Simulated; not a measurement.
# Sr2H2I2, PBE: a self-consistent calculation at fixed positions

Program: an electronic-structure code (development build), plane waves with its own PAW datasets. The cell is a known structure type with other elements put in, at an estimated volume. It was generated, and needn't be a real material.

## Input

Lengths are in Å, energies in eV and positions fractional. Keys for the starting density, mixing and convergence are left out.

```yaml
crystal:
  lattice:
    - [4.132101, 0.0, 0.0]
    - [0.0, 4.132101, 0.0]
    - [0.0, 0.0, 9.075195]
  atoms:
    - { symbol: Sr, position: [0.0, 0.5, 0.16] }
    - { symbol: Sr, position: [0.5, 0.0, 0.84] }
    - { symbol: H, position: [0.0, 0.0, 0.0] }
    - { symbol: H, position: [0.5, 0.5, 0.0] }
    - { symbol: I, position: [0.0, 0.5, 0.675] }
    - { symbol: I, position: [0.5, 0.0, 0.325] }
kpoints:
  mp_grid: { grid: [4, 4, 2], shift: [0.5, 0.5, 0.5] }
magnetization:
  spin_polarized: false
scf:
  occupations: { method: gaussian, width: 0.0476 }
  lower_state_search: "off"
hamiltonian:
  pseudopotentials: { kind: paw }
  xc: pbe
basis:
  ecutwfc: 420
```

## Result

- Free energy: -22152.9337 eV per cell, -3692.1556 eV per atom (its zero depends on the PAW datasets)
- Energy extrapolated to zero smearing: -22152.9337 eV per cell
- Valence electrons: 56
- k-points at the start of the run: 3
- Spin: not polarised

Electrons near each atom are the smooth valence density's integral over a sphere (radii in Å: Sr 1.40, H 0.66, I 1.40). The spheres may overlap, only waves up to 11 Å⁻¹ are summed, and the values aren't ionic charges.

| Atom | Electrons |
|---|---|
| Sr 1 | 8.03 |
| Sr 2 | 8.03 |
| H 3 | 0.65 |
| H 4 | 0.65 |
| I 5 | 15.16 |
| I 6 | 15.16 |

Long-wave Fourier components of the smooth valence density, as its integral over the cell times exp(-iG·r), in electrons:

| h k l | d, Å | Re | Im |
|---|---|---|---|
| 0 0 1 | 9.075 | -2.89 | 0.00 |
| 0 0 2 | 4.538 | -19.4 | 0.00 |
| 0 1 1 | 3.761 | 0.00 | -11.7 |
| 0 1 -1 | 3.761 | 0.00 | 11.7 |
| 1 0 1 | 3.761 | 0.00 | 11.7 |
| 1 0 -1 | 3.761 | 0.00 | -11.7 |
| 0 1 2 | 3.055 | 0.00 | 25.2 |
| 0 1 -2 | 3.055 | 0.00 | -25.2 |
| 1 0 2 | 3.055 | 0.00 | -25.2 |
| 1 0 -2 | 3.055 | 0.00 | 25.2 |
| 0 0 3 | 3.025 | 12.4 | 0.00 |
| 1 1 0 | 2.922 | -27.1 | 0.00 |
| 1 -1 0 | 2.922 | -27.1 | 0.00 |
| 1 1 1 | 2.781 | 5.54 | 0.00 |

This state isn't known to be the ground state.
